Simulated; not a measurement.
# Bi2Cd2I2Se4, PBEsol with spin-orbit coupling: a self-consistent calculation at fixed positions

Program: an electronic-structure code (development build), plane waves with its own PAW datasets. The cell is strained, with displaced atoms. It was generated, and needn't be a real material.

## Input

Lengths are in Å, energies in eV and positions fractional. Keys for the starting density, mixing and convergence are left out.

```yaml
crystal:
  lattice:
    - [-0.025665, 4.143291, 0.015339]
    - [6.942813, -2.113458, 0.039942]
    - [0.087801, -0.038252, -10.231954]
  atoms:
    - { symbol: Bi, position: [0.29473, 0.577677, 0.298912] }
    - { symbol: Bi, position: [0.729367, 0.44333, 0.710628] }
    - { symbol: Cd, position: [0.994562, 0.969923, 0.517221] }
    - { symbol: Cd, position: [0.984687, 0.979991, 0.011456] }
    - { symbol: I, position: [0.420584, 0.718546, 0.931418] }
    - { symbol: I, position: [0.630773, 0.299404, 0.073607] }
    - { symbol: Se, position: [0.956958, 0.823442, 0.253726] }
    - { symbol: Se, position: [0.092461, 0.170872, 0.737227] }
    - { symbol: Se, position: [0.322061, 0.730199, 0.548857] }
    - { symbol: Se, position: [0.663416, 0.31176, 0.437429] }
kpoints:
  mp_grid: { grid: [5, 3, 2], shift: [0.5, 0.0, 0.5] }
magnetization:
  noncollinear: true
  spin_orbit: true
scf:
  occupations: { method: fermi_dirac, width: 0.1204 }
hamiltonian:
  pseudopotentials: { kind: paw_fr }
  xc: pbesol
basis:
  ecutwfc: 420
```

## Result

- Free energy: -77510.3695 eV per cell, -7751.0370 eV per atom (its zero depends on the PAW datasets)
- Energy extrapolated to zero smearing: -77510.3633 eV per cell
- Valence electrons: 168
- k-points at the start of the run: 15
- Spin: spinor wavefunctions, with every site's spin moment under 0.01 μB

Electrons near each atom are the smooth valence density's integral over a sphere (radii in Å: Bi 1.40, Cd 1.40, I 1.40, Se 1.40). The spheres may overlap, only waves up to 11 Å⁻¹ are summed, and the values aren't ionic charges.

| Atom | Electrons |
|---|---|
| Bi 1 | 12.76 |
| Bi 2 | 12.66 |
| Cd 3 | 18.68 |
| Cd 4 | 18.65 |
| I 5 | 15.13 |
| I 6 | 15.06 |
| Se 7 | 15.04 |
| Se 8 | 14.93 |
| Se 9 | 15.00 |
| Se 10 | 14.82 |

Long-wave Fourier components of the smooth valence density, as its integral over the cell times exp(-iG·r), in electrons:

| h k l | d, Å | Re | Im |
|---|---|---|---|
| 0 0 1 | 10.232 | -9.03 | -0.88 |
| 0 1 0 | 6.930 | 11.1 | 8.87 |
| 0 1 1 | 5.742 | 18.8 | 0.77 |
| 0 1 -1 | 5.733 | -7.40 | -4.34 |
| 0 0 2 | 5.116 | 25.1 | -5.21 |
| 0 1 2 | 4.119 | 17.1 | -1.74 |
| 0 1 -2 | 4.113 | 35.2 | 14.8 |
| 1 -1 0 | 3.983 | 18.5 | -8.49 |
| 1 0 0 | 3.956 | 18.4 | 1.38 |
| 1 -1 -1 | 3.721 | 20.4 | 1.15 |
| 1 -1 1 | 3.702 | -3.57 | 8.49 |
| 1 0 -1 | 3.698 | -11.5 | 5.00 |
| 1 0 1 | 3.682 | 0.03 | 5.60 |
| 0 2 0 | 3.465 | -13.7 | 14.6 |

This state isn't known to be the ground state.
